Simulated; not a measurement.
# K8As8, a composed functional: a self-consistent calculation at fixed positions

Program: an electronic-structure code (development build), plane waves with its own PAW datasets. The cell matches entry 7222734 of the Crystallography Open Database, at 0.967 times its volume per atom.

## Input

Lengths are in Å, energies in eV and positions fractional. Keys for the starting density, mixing and convergence are left out.

```yaml
crystal:
  lattice:
    - [6.54230708, 0.0, 0.0]
    - [0.0, 6.81024802, 0.0]
    - [0.0, 0.0, 11.83784837]
  atoms:
    - { symbol: K, position: [0.6698, 0.1536, 0.2148] }
    - { symbol: K, position: [0.8302, 0.8464, 0.7148] }
    - { symbol: K, position: [0.1698, 0.3464, 0.7852] }
    - { symbol: K, position: [0.3302, 0.6536, 0.2852] }
    - { symbol: K, position: [0.0972, 0.1084, 0.417] }
    - { symbol: K, position: [0.4028, 0.8916, 0.917] }
    - { symbol: K, position: [0.5972, 0.3916, 0.583] }
    - { symbol: K, position: [0.9028, 0.6084, 0.083] }
    - { symbol: As, position: [0.16981, 0.17757, 0.11286] }
    - { symbol: As, position: [0.33019, 0.82243, 0.61286] }
    - { symbol: As, position: [0.66981, 0.32243, 0.88714] }
    - { symbol: As, position: [0.83019, 0.67757, 0.38714] }
    - { symbol: As, position: [0.40674, 0.436, 0.03237] }
    - { symbol: As, position: [0.09326, 0.564, 0.53237] }
    - { symbol: As, position: [0.90674, 0.064, 0.96763] }
    - { symbol: As, position: [0.59326, 0.936, 0.46763] }
kpoints:
  mp_grid: { grid: [3, 3, 2], shift: [0.5, 0.5, 0.5] }
magnetization:
  spin_polarized: false
scf:
  occupations: { method: fermi_dirac }
  lower_state_search: "off"
hamiltonian:
  pseudopotentials: { kind: paw }
  xc: { exchange: { rpbe: 0.54, slater: 0.46 }, correlation: pbe }
basis:
  ecutwfc: 420
```

## Result

- Free energy: -50533.9271 eV per cell, -3158.3704 eV per atom (its zero depends on the PAW datasets)
- Energy extrapolated to zero smearing: -50533.9247 eV per cell
- Valence electrons: 192
- k-points at the start of the run: 4
- Spin: not polarised

Electrons near each atom are the smooth valence density's integral over a sphere (radii in Å: K 1.40, As 1.40). The spheres may overlap, only waves up to 11 Å⁻¹ are summed, and the values aren't ionic charges.

| Atom | Electrons |
|---|---|
| K 1 | 7.83 |
| K 2 | 7.83 |
| K 3 | 7.83 |
| K 4 | 7.83 |
| K 5 | 7.83 |
| K 6 | 7.83 |
| K 7 | 7.83 |
| K 8 | 7.83 |
| As 9 | 13.94 |
| As 10 | 13.94 |
| As 11 | 13.94 |
| As 12 | 13.94 |
| As 13 | 13.98 |
| As 14 | 13.98 |
| As 15 | 13.98 |
| As 16 | 13.98 |

Long-wave Fourier components of the smooth valence density, as its integral over the cell times exp(-iG·r), in electrons:

| h k l | d, Å | Re | Im |
|---|---|---|---|
| 0 0 2 | 5.919 | 45.7 | 0.00 |
| 0 1 1 | 5.903 | 0.00 | -46.3 |
| 0 1 -1 | 5.903 | 0.00 | -46.3 |
| 1 0 1 | 5.726 | 0.00 | -5.94 |
| 1 0 -1 | 5.726 | 0.00 | 5.94 |
| 1 1 0 | 4.718 | 0.00 | 7.65 |
| 1 -1 0 | 4.718 | 0.00 | 7.65 |
| 0 1 2 | 4.467 | 0.00 | 7.86 |
| 0 1 -2 | 4.467 | 0.00 | -7.86 |
| 1 0 2 | 4.389 | -30.4 | 0.00 |
| 1 0 -2 | 4.389 | 30.4 | 0.00 |
| 1 1 1 | 4.383 | 28.7 | 13.6 |
| 1 1 -1 | 4.383 | 28.7 | -13.6 |
| 1 -1 1 | 4.383 | 28.7 | -13.6 |

This state isn't known to be the ground state.
